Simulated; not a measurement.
# RbCd4Re3F, r2SCAN with spin-orbit coupling: a self-consistent calculation at fixed positions

Program: an electronic-structure code (development build), plane waves with its own PAW datasets. The cell is a crystal's, with a point defect. It was generated, and needn't be a real material.

## Input

Lengths are in Å, energies in eV and positions fractional. Keys for the starting density, mixing and convergence are left out.

```yaml
crystal:
  lattice:
    - [4.364189, -0.047439, 0.101414]
    - [-0.047439, 4.330966, 0.061784]
    - [0.243155, 0.148136, 10.566158]
  atoms:
    - { symbol: Rb, position: [0.97935, 0.98774, 0.506881] }
    - { symbol: Cd, position: [0.008967, 0.488161, 0.143515] }
    - { symbol: Cd, position: [0.494767, 0.966004, 0.161102] }
    - { symbol: Cd, position: [0.026134, 0.529448, 0.829622] }
    - { symbol: Cd, position: [0.504819, 0.026796, 0.832445] }
    - { symbol: Re, position: [0.524784, 0.516316, 0.28647] }
    - { symbol: Re, position: [0.496463, 0.532215, 0.694818] }
    - { symbol: Re, position: [0.004694, 0.960967, 0.012111] }
    - { symbol: F, position: [0.577334, 0.56172, 0.979647] }
kpoints:
  mp_grid: { grid: [4, 4, 2], shift: [0.0, 0.5, 0.5] }
magnetization:
  noncollinear: true
  spin_orbit: true
scf:
  occupations: { method: fermi_dirac }
hamiltonian:
  pseudopotentials: { kind: paw_fr }
  xc: r2scan
basis:
  ecutwfc: 500
```

## Result

- Free energy: -69675.1873 eV per cell, -7741.6875 eV per atom (its zero depends on the PAW datasets)
- Energy extrapolated to zero smearing: -69674.9803 eV per cell
- Valence electrons: 141
- k-points at the start of the run: 16
- Spin: spinor wavefunctions, with every site's spin moment under 0.01 μB

Electrons near each atom are the smooth valence density's integral over a sphere (radii in Å: Rb 1.40, Cd 1.40, Re 1.40, F 0.96). The spheres may overlap, only waves up to 11 Å⁻¹ are summed, and the values aren't ionic charges.

| Atom | Electrons |
|---|---|
| Rb 1 | 7.48 |
| Cd 2 | 19.20 |
| Cd 3 | 19.25 |
| Cd 4 | 19.05 |
| Cd 5 | 19.00 |
| Re 6 | 13.55 |
| Re 7 | 13.52 |
| Re 8 | 13.60 |
| F 9 | 6.67 |

Long-wave Fourier components of the smooth valence density, as its integral over the cell times exp(-iG·r), in electrons:

| h k l | d, Å | Re | Im |
|---|---|---|---|
| 0 0 1 | 10.554 | 45.6 | 1.87 |
| 0 0 2 | 5.277 | -25.2 | -6.17 |
| 1 0 0 | 4.360 | -10.9 | 1.15 |
| 0 1 0 | 4.329 | -11.2 | 11.3 |
| 1 0 1 | 4.098 | 8.90 | -0.45 |
| 0 1 1 | 4.046 | 4.22 | 2.95 |
| 0 1 -1 | 3.965 | 2.85 | 6.11 |
| 1 0 -1 | 3.965 | 4.42 | -0.28 |
| 0 0 3 | 3.518 | -33.7 | -5.97 |
| 1 0 2 | 3.441 | 26.3 | 0.49 |
| 0 1 2 | 3.396 | 23.4 | 1.32 |
| 0 1 -2 | 3.300 | 18.5 | 0.82 |
| 1 0 -2 | 3.287 | 27.1 | 5.88 |
| 1 -1 0 | 3.107 | -19.6 | 0.91 |

A later search on this cell and these settings reached a state 171 meV per atom lower, so the state above isn't the ground state.
